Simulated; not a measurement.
# Ba2CoO6WN, a composed functional: a self-consistent calculation at fixed positions

Program: an electronic-structure code (development build), plane waves with its own PAW datasets. The cell is a crystal's, with a point defect. It was generated, and needn't be a real material.

## Input

Lengths are in Å, energies in eV and positions fractional. Keys for the starting density, mixing and convergence are left out.

```yaml
crystal:
  lattice:
    - [0.078021, 4.361273, 4.091545]
    - [4.246028, 0.001391, 4.168176]
    - [4.135392, 4.327267, 0.112027]
  atoms:
    - { symbol: Ba, position: [0.24592, 0.244793, 0.252731] }
    - { symbol: Ba, position: [0.752445, 0.752559, 0.750631] }
    - { symbol: Co, position: [0.998949, 0.998302, 0.004476] }
    - { symbol: O, position: [0.740719, 0.262175, 0.261763] }
    - { symbol: O, position: [0.263652, 0.733012, 0.261275] }
    - { symbol: O, position: [0.253899, 0.742465, 0.744681] }
    - { symbol: O, position: [0.744108, 0.260569, 0.731046] }
    - { symbol: O, position: [0.252884, 0.265756, 0.741521] }
    - { symbol: O, position: [0.734076, 0.737535, 0.266634] }
    - { symbol: W, position: [0.499928, 0.497677, 0.501974] }
    - { symbol: "N", position: [0.06979, 0.713561, 0.268772] }
kpoints:
  mp_grid: { grid: [4, 4, 4], shift: [0.0, 0.0, 0.5] }
magnetization:
  spin_polarized: false
scf:
  occupations: { method: cold, width: 0.0332 }
  lower_state_search: "off"
hamiltonian:
  pseudopotentials: { kind: paw }
  xc: { exchange: r2scan, correlation: pbesol }
total_charge: -1
basis:
  ecutwfc: 500
```

## Result

- Free energy: -31291.1679 eV per cell, -2844.6516 eV per atom (its zero depends on the PAW datasets)
- Energy extrapolated to zero smearing: -31291.1673 eV per cell
- Valence electrons: 93
- k-points at the start of the run: 32
- Spin: not polarised

Electrons near each atom are the smooth valence density's integral over a sphere (radii in Å: Ba 1.40, Co 1.39, O 0.95, W 1.40, N 1.02). The spheres may overlap, only waves up to 11 Å⁻¹ are summed, and the values aren't ionic charges.

| Atom | Electrons |
|---|---|
| Ba 1 | 7.46 |
| Ba 2 | 7.46 |
| Co 3 | 17.20 |
| O 4 | 5.76 |
| O 5 | 6.29 |
| O 6 | 5.74 |
| O 7 | 5.71 |
| O 8 | 5.76 |
| O 9 | 5.77 |
| W 10 | 13.04 |
| N 11 | 6.08 |

Long-wave Fourier components of the smooth valence density, as its integral over the cell times exp(-iG·r), in electrons:

| h k l | d, Å | Re | Im |
|---|---|---|---|
| 1 1 1 | 4.910 | 5.72 | -1.32 |
| 0 1 0 | 4.907 | 1.13 | 4.07 |
| 1 0 0 | 4.780 | 6.91 | -1.54 |
| 0 0 1 | 4.730 | 1.42 | -4.36 |
| 1 0 1 | 4.343 | 21.6 | -3.83 |
| 0 1 1 | 4.148 | 27.4 | 0.70 |
| 1 1 0 | 4.071 | 24.2 | 3.88 |
| 1 -1 0 | 3.012 | 15.6 | -2.33 |
| 1 1 2 | 2.988 | 16.2 | -3.94 |
| 2 1 1 | 2.983 | 20.3 | -2.59 |
| 1 2 1 | 2.974 | 17.6 | 4.22 |
| 0 1 -1 | 2.957 | 14.5 | -0.36 |
| 1 0 -1 | 2.841 | 17.3 | 2.34 |
| 2 1 2 | 2.604 | 4.31 | -2.62 |

This state isn't known to be the ground state.
